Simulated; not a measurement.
# ScBr, r2SCAN: a self-consistent calculation at fixed positions

Program: an electronic-structure code (development build), plane waves with its own PAW datasets. The cell is a known structure type with other elements put in, then strained and with its atoms displaced. It was generated, and needn't be a real material.

## Input

Lengths are in Å, energies in eV and positions fractional. Keys for the starting density, mixing and convergence are left out.

```yaml
crystal:
  lattice:
    - [-0.003409, 3.23333, 3.237334]
    - [3.205758, 0.010787, 3.223138]
    - [3.207763, 3.22114, 0.008781]
  atoms:
    - { symbol: Sc, position: [0.993675, 0.006207, 0.94323] }
    - { symbol: Br, position: [0.505733, 0.492683, 0.468261] }
kpoints:
  mp_grid: { grid: [5, 5, 5], shift: [0.5, 0.5, 0.0] }
magnetization:
  spin_polarized: false
scf:
  occupations: { method: fermi_dirac, width: 0.0236 }
  lower_state_search: "off"
hamiltonian:
  pseudopotentials: { kind: paw }
  xc: r2scan
basis:
  ecutwfc: 500
```

## Result

- Free energy: -4933.8065 eV per cell, -2466.9033 eV per atom (its zero depends on the PAW datasets)
- Energy extrapolated to zero smearing: -4933.8002 eV per cell
- Valence electrons: 18
- k-points at the start of the run: 63
- Spin: not polarised

Electrons near each atom are the smooth valence density's integral over a sphere (radii in Å: Sc 1.40, Br 1.40). The spheres may overlap, only waves up to 11 Å⁻¹ are summed, and the values aren't ionic charges.

| Atom | Electrons |
|---|---|
| Sc 1 | 9.25 |
| Br 2 | 6.04 |

Long-wave Fourier components of the smooth valence density, as its integral over the cell times exp(-iG·r), in electrons:

| h k l | d, Å | Re | Im |
|---|---|---|---|
| 1 0 0 | 3.728 | 3.39 | 0.44 |
| 1 1 1 | 3.723 | 3.01 | 1.76 |
| 0 0 1 | 3.709 | 3.00 | 1.79 |
| 0 1 0 | 3.706 | 3.38 | -0.47 |
| 1 1 0 | 3.226 | 9.80 | 0.04 |
| 1 0 1 | 3.222 | 9.25 | 3.09 |
| 0 1 1 | 3.208 | 9.35 | 2.84 |
| 2 1 1 | 2.288 | 5.95 | 2.16 |
| 1 0 -1 | 2.277 | 6.02 | -1.86 |
| 1 -1 0 | 2.274 | 6.27 | 0.28 |
| 1 1 2 | 2.273 | 4.97 | 3.76 |
| 1 2 1 | 2.273 | 6.00 | 1.89 |
| 0 1 -1 | 2.272 | 5.88 | -2.10 |
| 2 1 0 | 1.949 | 3.40 | 0.19 |

This state isn't known to be the ground state.
